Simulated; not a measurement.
# Cr2Tl4Cl12, r2SCAN: a self-consistent calculation at fixed positions

Program: an electronic-structure code (development build), plane waves with its own PAW datasets. The cell is a crystal's, with a point defect. It was generated, and needn't be a real material.

## Input

Lengths are in Å, energies in eV and positions fractional. Keys for the starting density, mixing and convergence are left out.

```yaml
crystal:
  lattice:
    - [-4.950316, 0.037873, 4.828134]
    - [5.012409, 0.156206, 4.890227]
    - [0.118334, 9.983572, 0.194079]
  atoms:
    - { symbol: Cr, position: [0.995913, 0.999101, 0.991079], spin: 3.0 }
    - { symbol: Cr, position: [0.500109, 0.506513, 0.503693], spin: 3.0 }
    - { symbol: Tl, position: [0.999198, 0.494339, 0.252441] }
    - { symbol: Cl, position: [0.510714, 0.003127, 0.752659] }
    - { symbol: Tl, position: [0.995033, 0.498584, 0.750635] }
    - { symbol: Tl, position: [0.503672, 0.004681, 0.251522] }
    - { symbol: Cl, position: [0.255155, 0.74431, 0.505136] }
    - { symbol: Cl, position: [0.762951, 0.244378, 0.004754] }
    - { symbol: Cl, position: [0.985619, 0.9968, 0.245764] }
    - { symbol: Cl, position: [0.507943, 0.508895, 0.74384] }
    - { symbol: Cl, position: [0.244311, 0.754297, 0.000337] }
    - { symbol: Cl, position: [0.747787, 0.257254, 0.502177] }
    - { symbol: Tl, position: [0.992999, 0.994715, 0.759736] }
    - { symbol: Cl, position: [0.503428, 0.505371, 0.250341] }
    - { symbol: Cl, position: [0.252051, 0.229674, 0.001167] }
    - { symbol: Cl, position: [0.734988, 0.741748, 0.502261] }
    - { symbol: Cl, position: [0.251046, 0.252142, 0.502382] }
    - { symbol: Cl, position: [0.757981, 0.75023, 0.002074] }
kpoints:
  mp_grid: { grid: [3, 3, 2], shift: [0.5, 0.0, 0.0] }
magnetization:
  spin_polarized: true
scf:
  occupations: { method: fermi_dirac }
hamiltonian:
  pseudopotentials: { kind: paw }
  xc: r2scan
total_charge: -1
basis:
  ecutwfc: 500
```

## Result

- Free energy: -65616.3372 eV per cell, -3645.3521 eV per atom (its zero depends on the PAW datasets)
- Energy extrapolated to zero smearing: -65616.2653 eV per cell
- Valence electrons: 165
- k-points at the start of the run: 10
- Spin: collinear
- Total spin moment of the cell: about 5.0 μB

Electrons near each atom are the smooth valence density's integral over a sphere (radii in Å: Cr 1.40, Tl 1.40, Cl 1.28). The spheres may overlap, only waves up to 11 Å⁻¹ are summed, and the values aren't ionic charges. The spin moments are the program's own, from other spheres that don't overlap.

| Atom | Electrons | Spin moment, μB |
|---|---|---|
| Cr 1 | 13.34 | 2.71 |
| Cr 2 | 13.09 | 2.65 |
| Tl 3 | 11.09 | -0.01 |
| Cl 4 | 6.00 | -0.54 |
| Tl 5 | 11.10 | 0.00 |
| Tl 6 | 11.10 | 0.00 |
| Cl 7 | 6.21 | -0.03 |
| Cl 8 | 6.20 | -0.01 |
| Cl 9 | 6.16 | -0.08 |
| Cl 10 | 6.17 | -0.13 |
| Cl 11 | 6.18 | -0.04 |
| Cl 12 | 6.19 | -0.07 |
| Tl 13 | 11.21 | 0.01 |
| Cl 14 | 6.19 | -0.03 |
| Cl 15 | 6.20 | -0.01 |
| Cl 16 | 6.24 | -0.03 |
| Cl 17 | 6.20 | -0.04 |
| Cl 18 | 6.20 | -0.01 |

Long-wave Fourier components of the smooth valence density, as its integral over the cell times exp(-iG·r), in electrons:

| h k l | d, Å | Re | Im |
|---|---|---|---|
| 0 0 1 | 9.976 | 0.52 | 1.07 |
| 0 1 0 | 6.995 | 0.25 | 0.72 |
| 1 0 0 | 6.912 | 9.78 | 2.81 |
| 0 1 1 | 5.851 | 26.5 | -0.03 |
| 1 0 1 | 5.713 | 26.7 | 9.79 |
| 1 0 -1 | 5.651 | 27.1 | -9.09 |
| 0 1 -1 | 5.611 | 28.3 | -0.65 |
| 0 0 2 | 4.988 | 5.74 | 0.76 |
| 1 -1 0 | 4.980 | 14.2 | 1.16 |
| 1 1 0 | 4.856 | 14.2 | -0.84 |
| 1 -1 -1 | 4.498 | 0.22 | -10.4 |
| 1 1 1 | 4.435 | 0.82 | 10.4 |
| 1 -1 1 | 4.415 | 1.13 | 7.92 |
| 1 1 -1 | 4.301 | 0.53 | -7.84 |

This state isn't known to be the ground state.
